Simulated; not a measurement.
# Fe6Ga6Sc, PBE: a self-consistent calculation at fixed positions

Program: an electronic-structure code (development build), plane waves with its own PAW datasets. The cell is strained, with displaced atoms. It was generated, and needn't be a real material.

## Input

Lengths are in Å, energies in eV and positions fractional. Keys for the starting density, mixing and convergence are left out.

```yaml
crystal:
  lattice:
    - [0.097687, 0.043746, 5.126126]
    - [4.319939, -4.24979, 2.607664]
    - [4.262985, 4.289662, -2.443241]
  atoms:
    - { symbol: Fe, position: [0.522867, 0.725397, 0.725941] }
    - { symbol: Fe, position: [0.523718, 0.240095, 0.2549] }
    - { symbol: Ga, position: [0.294045, 0.162377, 0.817519] }
    - { symbol: Ga, position: [0.658025, 0.845317, 0.133291] }
    - { symbol: Ga, position: [0.982289, 0.37473, 0.309032] }
    - { symbol: Ga, position: [0.069424, 0.633037, 0.709439] }
    - { symbol: Sc, position: [0.025188, 0.962044, 0.91852] }
    - { symbol: Ga, position: [0.36473, 0.609428, 0.336512] }
    - { symbol: Ga, position: [0.595231, 0.341143, 0.655521] }
    - { symbol: Fe, position: [0.529, 0.995907, 0.494154] }
    - { symbol: Fe, position: [0.950053, 0.981353, 0.510839] }
    - { symbol: Fe, position: [0.412269, 0.521757, 0.019926] }
    - { symbol: Fe, position: [0.968605, 0.541908, 0.005405] }
kpoints:
  mp_grid: { grid: [4, 3, 3], shift: [0.5, 0.0, 0.0] }
magnetization:
  spin_polarized: false
scf:
  occupations: { method: methfessel_paxton, width: 0.0535 }
  lower_state_search: "off"
hamiltonian:
  pseudopotentials: { kind: paw }
  xc: pbe
basis:
  ecutwfc: 420
```

## Result

- Free energy: -51713.9009 eV per cell, -3977.9924 eV per atom (its zero depends on the PAW datasets)
- Energy extrapolated to zero smearing: -51713.9003 eV per cell
- Valence electrons: 185
- k-points at the start of the run: 18
- Spin: not polarised

Electrons near each atom are the smooth valence density's integral over a sphere (radii in Å: Fe 1.40, Ga 1.40, Sc 1.40). The spheres may overlap, only waves up to 11 Å⁻¹ are summed, and the values aren't ionic charges.

| Atom | Electrons |
|---|---|
| Fe 1 | 15.96 |
| Fe 2 | 16.06 |
| Ga 3 | 12.14 |
| Ga 4 | 12.35 |
| Ga 5 | 12.00 |
| Ga 6 | 12.64 |
| Sc 7 | 9.77 |
| Ga 8 | 12.57 |
| Ga 9 | 12.33 |
| Fe 10 | 15.98 |
| Fe 11 | 16.07 |
| Fe 12 | 16.42 |
| Fe 13 | 16.21 |

Long-wave Fourier components of the smooth valence density, as its integral over the cell times exp(-iG·r), in electrons:

| h k l | d, Å | Re | Im |
|---|---|---|---|
| 0 0 1 | 6.094 | -1.69 | 4.65 |
| 0 1 0 | 6.040 | -10.5 | 7.68 |
| 1 1 0 | 4.474 | -3.06 | 20.0 |
| 1 0 0 | 4.432 | -21.8 | -1.87 |
| 1 1 -1 | 4.366 | -22.4 | -7.18 |
| 1 0 -1 | 4.326 | -0.48 | -15.6 |
| 0 1 -1 | 4.291 | -13.6 | 1.43 |
| 0 1 1 | 4.289 | -41.5 | 14.5 |
| 1 1 1 | 3.142 | -2.38 | 0.67 |
| 1 0 1 | 3.127 | 15.4 | -2.75 |
| 1 2 0 | 3.103 | -0.02 | -0.13 |
| 1 2 -1 | 3.067 | -7.34 | -18.7 |
| 1 -1 0 | 3.062 | -0.32 | 8.01 |
| 0 0 2 | 3.047 | -3.08 | -2.59 |

This state isn't known to be the ground state.
